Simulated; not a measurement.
# LuAu, PBE: a self-consistent calculation at fixed positions

Program: an electronic-structure code (development build), plane waves with its own PAW datasets. The cell is a known structure type with other elements put in, at an estimated volume. It was generated, and needn't be a real material.

## Input

Lengths are in Å, energies in eV and positions fractional. Keys for the starting density, mixing and convergence are left out.

```yaml
crystal:
  lattice:
    - [3.462532, 0.0, 0.0]
    - [0.0, 3.462532, 0.0]
    - [0.0, 0.0, 3.462532]
  atoms:
    - { symbol: Lu, position: [0.5, 0.5, 0.5] }
    - { symbol: Au, position: [0.0, 0.0, 0.0] }
kpoints:
  mp_grid: { grid: [5, 5, 5], shift: [0.5, 0.5, 0.5] }
magnetization:
  spin_polarized: false
scf:
  occupations: { method: fermi_dirac, width: 0.064 }
  lower_state_search: "off"
hamiltonian:
  pseudopotentials: { kind: paw }
  xc: pbe
basis:
  ecutwfc: 420
```

## Result

- Free energy: -27883.3511 eV per cell, -13941.6755 eV per atom (its zero depends on the PAW datasets)
- Energy extrapolated to zero smearing: -27883.3384 eV per cell
- Valence electrons: 44
- k-points at the start of the run: 10
- Spin: not polarised

Electrons near each atom are the smooth valence density's integral over a sphere (radii in Å: Lu 1.40, Au 1.40). The spheres may overlap, only waves up to 11 Å⁻¹ are summed, and the values aren't ionic charges.

| Atom | Electrons |
|---|---|
| Lu 1 | 22.91 |
| Au 2 | 17.97 |

Long-wave Fourier components of the smooth valence density, as its integral over the cell times exp(-iG·r), in electrons:

| h k l | d, Å | Re | Im |
|---|---|---|---|
| 0 0 1 | 3.462 | -5.38 | 0.00 |
| 0 1 0 | 3.462 | -5.38 | 0.00 |
| 1 0 0 | 3.462 | -5.38 | 0.00 |
| 0 1 1 | 2.448 | 24.4 | 0.00 |
| 0 1 -1 | 2.448 | 24.4 | 0.00 |
| 1 0 1 | 2.448 | 24.4 | 0.00 |
| 1 0 -1 | 2.448 | 24.4 | 0.00 |
| 1 1 0 | 2.448 | 24.4 | 0.00 |
| 1 -1 0 | 2.448 | 24.4 | 0.00 |
| 1 1 1 | 1.999 | -5.67 | 0.00 |
| 1 1 -1 | 1.999 | -5.67 | 0.00 |
| 1 -1 1 | 1.999 | -5.67 | 0.00 |
| 1 -1 -1 | 1.999 | -5.67 | 0.00 |
| 0 0 2 | 1.731 | 15.9 | 0.00 |

This state isn't known to be the ground state.
